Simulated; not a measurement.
# RhFe, a composed functional: a self-consistent calculation at fixed positions

Program: an electronic-structure code (development build), plane waves with its own PAW datasets. The cell matches entry 1541194 of the Crystallography Open Database, at 0.998 times its volume per atom.

## Input

Lengths are in Å, energies in eV and positions fractional. Keys for the starting density, mixing and convergence are left out.

```yaml
crystal:
  lattice:
    - [2.99089, 0.0, 0.0]
    - [0.0, 2.99089, 0.0]
    - [0.0, 0.0, 2.99089]
  atoms:
    - { symbol: Rh, position: [0.5, 0.5, 0.5] }
    - { symbol: Fe, position: [0.0, 0.0, 0.0] }
kpoints:
  mp_grid: { grid: [4, 4, 4], shift: [0, 0, 0] }
magnetization:
  spin_polarized: false
scf:
  occupations: { method: fermi_dirac, width: 0.0565 }
hamiltonian:
  pseudopotentials: { kind: paw }
  xc:
    exchange: pbe
    correlation: pbe
    exx: { coeff: 0.287, omega: 0.195 }
basis:
  ecutwfc: 420
```

## Result

The hybrid ran on the mesh above. Its free energy and density were then corrected to a 6×6×6 mesh, by adding the change that a PBE run showed between the two meshes.

- Free energy: -10880.7666 eV per cell, -5440.3833 eV per atom (its zero depends on the PAW datasets)
- Valence electrons: 33
- k-points at the start of the run: 10
- Spin: not polarised

Electrons near each atom are the smooth valence density's integral over a sphere (radii in Å: Rh 1.40, Fe 1.40). The spheres may overlap, only waves up to 11 Å⁻¹ are summed, and the values aren't ionic charges.

| Atom | Electrons |
|---|---|
| Rh 1 | 16.37 |
| Fe 2 | 15.76 |

Long-wave Fourier components of the smooth valence density, as its integral over the cell times exp(-iG·r), in electrons:

| h k l | d, Å | Re | Im |
|---|---|---|---|
| 0 0 1 | 2.991 | 0.73 | 0.00 |
| 0 1 0 | 2.991 | 0.73 | 0.00 |
| 1 0 0 | 2.991 | 0.73 | 0.00 |
| 0 1 1 | 2.115 | 16.0 | 0.00 |
| 0 1 -1 | 2.115 | 16.0 | 0.00 |
| 1 0 1 | 2.115 | 16.0 | 0.00 |
| 1 0 -1 | 2.115 | 16.0 | 0.00 |
| 1 1 0 | 2.115 | 16.0 | 0.00 |
| 1 -1 0 | 2.115 | 16.0 | 0.00 |
| 1 1 1 | 1.727 | 2.00 | 0.00 |
| 1 1 -1 | 1.727 | 2.00 | 0.00 |
| 1 -1 1 | 1.727 | 2.00 | 0.00 |
| 1 -1 -1 | 1.727 | 2.00 | 0.00 |
| 0 0 2 | 1.495 | 9.77 | 0.00 |

A later search on this cell and these settings reached a state 342 meV per atom lower, so the state above isn't the ground state.
